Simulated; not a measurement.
# PtCs2Br6, PBE: a self-consistent calculation at fixed positions

Program: an electronic-structure code (development build), plane waves with its own PAW datasets. The cell is a known structure type with other elements put in, then strained and with its atoms displaced. It was generated, and needn't be a real material.

## Input

Lengths are in Å, energies in eV and positions fractional. Keys for the starting density, mixing and convergence are left out.

```yaml
crystal:
  lattice:
    - [0.208438, 5.252587, 5.046701]
    - [5.542164, 0.10894, 5.146199]
    - [5.452352, 5.262273, 0.198752]
  atoms:
    - { symbol: Pt, position: [0.993936, 0.01079, 0.990813] }
    - { symbol: Cs, position: [0.253474, 0.257471, 0.245199] }
    - { symbol: Cs, position: [0.753091, 0.750345, 0.753645] }
    - { symbol: Br, position: [0.768153, 0.232397, 0.23547] }
    - { symbol: Br, position: [0.231001, 0.769164, 0.234963] }
    - { symbol: Br, position: [0.238828, 0.772456, 0.769519] }
    - { symbol: Br, position: [0.767522, 0.222806, 0.777175] }
    - { symbol: Br, position: [0.226636, 0.217134, 0.77674] }
    - { symbol: Br, position: [0.769355, 0.768781, 0.231709] }
kpoints:
  mp_grid: { grid: [3, 3, 3], shift: [0.0, 0.0, 0.5] }
magnetization:
  spin_polarized: false
scf:
  occupations: { method: fermi_dirac }
  lower_state_search: "off"
hamiltonian:
  pseudopotentials: { kind: paw }
  xc: pbe
basis:
  ecutwfc: 420
```

## Result

- Free energy: -40571.5137 eV per cell, -4507.9460 eV per atom (its zero depends on the PAW datasets)
- Energy extrapolated to zero smearing: -40571.5128 eV per cell
- Valence electrons: 78
- k-points at the start of the run: 14
- Spin: not polarised

Electrons near each atom are the smooth valence density's integral over a sphere (radii in Å: Pt 1.40, Cs 1.40, Br 1.40). The spheres may overlap, only waves up to 11 Å⁻¹ are summed, and the values aren't ionic charges.

| Atom | Electrons |
|---|---|
| Pt 1 | 17.48 |
| Cs 2 | 6.70 |
| Cs 3 | 6.70 |
| Br 4 | 6.09 |
| Br 5 | 6.12 |
| Br 6 | 6.11 |
| Br 7 | 6.27 |
| Br 8 | 6.42 |
| Br 9 | 6.25 |

Long-wave Fourier components of the smooth valence density, as its integral over the cell times exp(-iG·r), in electrons:

| h k l | d, Å | Re | Im |
|---|---|---|---|
| 1 1 1 | 6.190 | 20.2 | 0.37 |
| 0 1 0 | 6.022 | 20.1 | -0.90 |
| 0 0 1 | 5.879 | 20.0 | 0.71 |
| 1 0 0 | 5.873 | 19.2 | 0.58 |
| 0 1 1 | 5.385 | 13.7 | 0.48 |
| 1 0 1 | 5.201 | 13.5 | 1.45 |
| 1 1 0 | 4.990 | 13.4 | -0.55 |
| 1 1 2 | 3.782 | 13.8 | 1.71 |
| 1 2 1 | 3.769 | 13.9 | -1.00 |
| 1 -1 0 | 3.702 | 13.5 | 1.34 |
| 2 1 1 | 3.635 | 13.3 | -0.54 |
| 0 1 -1 | 3.568 | 13.2 | -2.74 |
| 1 0 -1 | 3.560 | 13.1 | -0.37 |
| 1 2 2 | 3.294 | 11.0 | 0.48 |

This state isn't known to be the ground state.
